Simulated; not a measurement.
# Zn2GaAuSe4, LDA: a self-consistent calculation at fixed positions

Program: an electronic-structure code (development build), plane waves with its own PAW datasets. The cell is a known structure type with other elements put in, at an estimated volume. It was generated, and needn't be a real material.

## Input

Lengths are in Å, energies in eV and positions fractional. Keys for the starting density, mixing and convergence are left out.

```yaml
crystal:
  lattice:
    - [0.0, 5.594692, 0.0]
    - [5.594692, 0.0, 0.0]
    - [2.797346, 2.797346, -5.522758]
  atoms:
    - { symbol: Zn, position: [0.75, 0.25, 0.5] }
    - { symbol: Zn, position: [0.25, 0.75, 0.5] }
    - { symbol: Ga, position: [0.0, 0.0, 0.0] }
    - { symbol: Au, position: [0.5, 0.5, 0.0] }
    - { symbol: Se, position: [0.62745, 0.62745, 0.25288] }
    - { symbol: Se, position: [0.37255, 0.88033, 0.74712] }
    - { symbol: Se, position: [0.11967, 0.11967, 0.25288] }
    - { symbol: Se, position: [0.88033, 0.37255, 0.74712] }
kpoints:
  mp_grid: { grid: [4, 4, 3], shift: [0.5, 0.5, 0.5] }
magnetization:
  spin_polarized: false
scf:
  occupations: { method: fermi_dirac }
  lower_state_search: "off"
hamiltonian:
  pseudopotentials: { kind: paw }
  xc: lda
basis:
  ecutwfc: 420
```

## Result

- Free energy: -44601.0623 eV per cell, -5575.1328 eV per atom (its zero depends on the PAW datasets)
- Energy extrapolated to zero smearing: -44601.0621 eV per cell
- Valence electrons: 120
- k-points at the start of the run: 16
- Spin: not polarised

Electrons near each atom are the smooth valence density's integral over a sphere (radii in Å: Zn 1.40, Ga 1.40, Au 1.40, Se 1.40). The spheres may overlap, only waves up to 11 Å⁻¹ are summed, and the values aren't ionic charges.

| Atom | Electrons |
|---|---|
| Zn 1 | 11.45 |
| Zn 2 | 11.45 |
| Ga 3 | 12.19 |
| Au 4 | 18.08 |
| Se 5 | 15.21 |
| Se 6 | 15.21 |
| Se 7 | 15.21 |
| Se 8 | 15.21 |

Long-wave Fourier components of the smooth valence density, as its integral over the cell times exp(-iG·r), in electrons:

| h k l | d, Å | Re | Im |
|---|---|---|---|
| 0 0 1 | 5.523 | 5.52 | 0.00 |
| 0 1 0 | 4.991 | -3.77 | 0.00 |
| 0 1 1 | 4.991 | -3.77 | 0.00 |
| 1 0 0 | 4.991 | -3.77 | 0.00 |
| 1 0 1 | 4.991 | -3.77 | 0.00 |
| 1 1 1 | 3.956 | 5.40 | 0.00 |
| 1 -1 0 | 3.956 | 5.40 | 0.00 |
| 1 1 0 | 3.216 | 39.2 | -45.4 |
| 1 1 2 | 3.216 | 39.2 | 45.4 |
| 1 -1 1 | 3.216 | 39.2 | -45.4 |
| 1 -1 -1 | 3.216 | 39.2 | 45.4 |
| 0 1 2 | 3.076 | -3.65 | 0.00 |
| 0 1 -1 | 3.076 | -3.65 | 0.00 |
| 1 0 2 | 3.076 | -3.65 | 0.00 |

This state isn't known to be the ground state.
